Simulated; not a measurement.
# Tl6Pd6Y6, r2SCAN: a self-consistent calculation at fixed positions

Program: an electronic-structure code (development build), plane waves with its own PAW datasets. The cell is a crystal's, with a point defect. It was generated, and needn't be a real material.

## Input

Lengths are in Å, energies in eV and positions fractional. Keys for the starting density, mixing and convergence are left out.

```yaml
crystal:
  lattice:
    - [3.895385, 6.912411, -0.025372]
    - [-3.825073, 6.871816, 0.026166]
    - [-0.049902, 0.000443, 7.454606]
  atoms:
    - { symbol: Tl, position: [0.01256, 0.004278, 0.256962] }
    - { symbol: Pd, position: [0.001501, 0.97223, 0.719742] }
    - { symbol: Tl, position: [0.271073, 0.728626, 0.98889] }
    - { symbol: Tl, position: [0.251629, 0.778175, 0.481688] }
    - { symbol: Tl, position: [0.73975, 0.996146, 0.993579] }
    - { symbol: Pd, position: [0.758435, 0.020851, 0.512476] }
    - { symbol: Tl, position: [0.003402, 0.264477, 0.99013] }
    - { symbol: Tl, position: [0.967854, 0.254663, 0.498853] }
    - { symbol: Pd, position: [0.372303, 0.331788, 0.015614] }
    - { symbol: Pd, position: [0.3773, 0.301618, 0.454046] }
    - { symbol: Pd, position: [0.68724, 0.668479, 0.02477] }
    - { symbol: Pd, position: [0.680327, 0.680471, 0.503546] }
    - { symbol: "Y", position: [0.622266, 0.403854, 0.23626] }
    - { symbol: "Y", position: [0.562804, 0.441015, 0.708578] }
    - { symbol: "Y", position: [0.453031, 0.959323, 0.245813] }
    - { symbol: "Y", position: [0.424588, 0.942328, 0.779646] }
    - { symbol: "Y", position: [0.986279, 0.560677, 0.24528] }
    - { symbol: "Y", position: [0.000132, 0.555133, 0.76747] }
kpoints:
  mp_grid: { grid: [3, 3, 3], shift: [0.0, 0.5, 0.0] }
magnetization:
  spin_polarized: false
scf:
  occupations: { method: fermi_dirac }
  lower_state_search: "off"
hamiltonian:
  pseudopotentials: { kind: paw }
  xc: r2scan
basis:
  ecutwfc: 500
```

## Result

- Free energy: -133830.5117 eV per cell, -7435.0284 eV per atom (its zero depends on the PAW datasets)
- Energy extrapolated to zero smearing: -133830.3727 eV per cell
- Valence electrons: 252
- k-points at the start of the run: 14
- Spin: not polarised

Electrons near each atom are the smooth valence density's integral over a sphere (radii in Å: Tl 1.40, Pd 1.40, Y 1.40). The spheres may overlap, only waves up to 11 Å⁻¹ are summed, and the values aren't ionic charges.

| Atom | Electrons |
|---|---|
| Tl 1 | 11.80 |
| Pd 2 | 17.61 |
| Tl 3 | 11.51 |
| Tl 4 | 11.69 |
| Tl 5 | 11.48 |
| Pd 6 | 17.41 |
| Tl 7 | 11.54 |
| Tl 8 | 11.62 |
| Pd 9 | 17.35 |
| Pd 10 | 17.28 |
| Pd 11 | 17.62 |
| Pd 12 | 17.44 |
| Y 13 | 8.91 |
| Y 14 | 8.83 |
| Y 15 | 8.94 |
| Y 16 | 8.86 |
| Y 17 | 8.90 |
| Y 18 | 8.83 |

Long-wave Fourier components of the smooth valence density, as the integral over the cell of the density times exp(-iG·r), in electrons:

| h k l | d, Å | Re | Im |
|---|---|---|---|
| 0 0 1 | 7.454 | -6.64 | -2.37 |
| 1 1 0 | 6.892 | 6.89 | 2.02 |
| 1 0 0 | 6.765 | -1.72 | 16.8 |
| 0 1 0 | 6.706 | 10.0 | 3.31 |
| 1 1 1 | 5.061 | -11.6 | 6.39 |
| 1 1 -1 | 5.060 | -9.95 | -12.8 |
| 1 0 -1 | 5.039 | -3.82 | -18.7 |
| 0 1 1 | 5.015 | -21.6 | 11.2 |
| 1 0 1 | 4.981 | -4.55 | 0.76 |
| 0 1 -1 | 4.957 | -6.17 | -4.86 |
| 2 1 0 | 3.966 | 34.6 | -27.1 |
| 1 2 0 | 3.930 | 55.2 | 10.9 |
| 1 -1 0 | 3.860 | 34.8 | 8.75 |
| 0 0 2 | 3.727 | 48.2 | -2.69 |

This state isn't known to be the ground state.
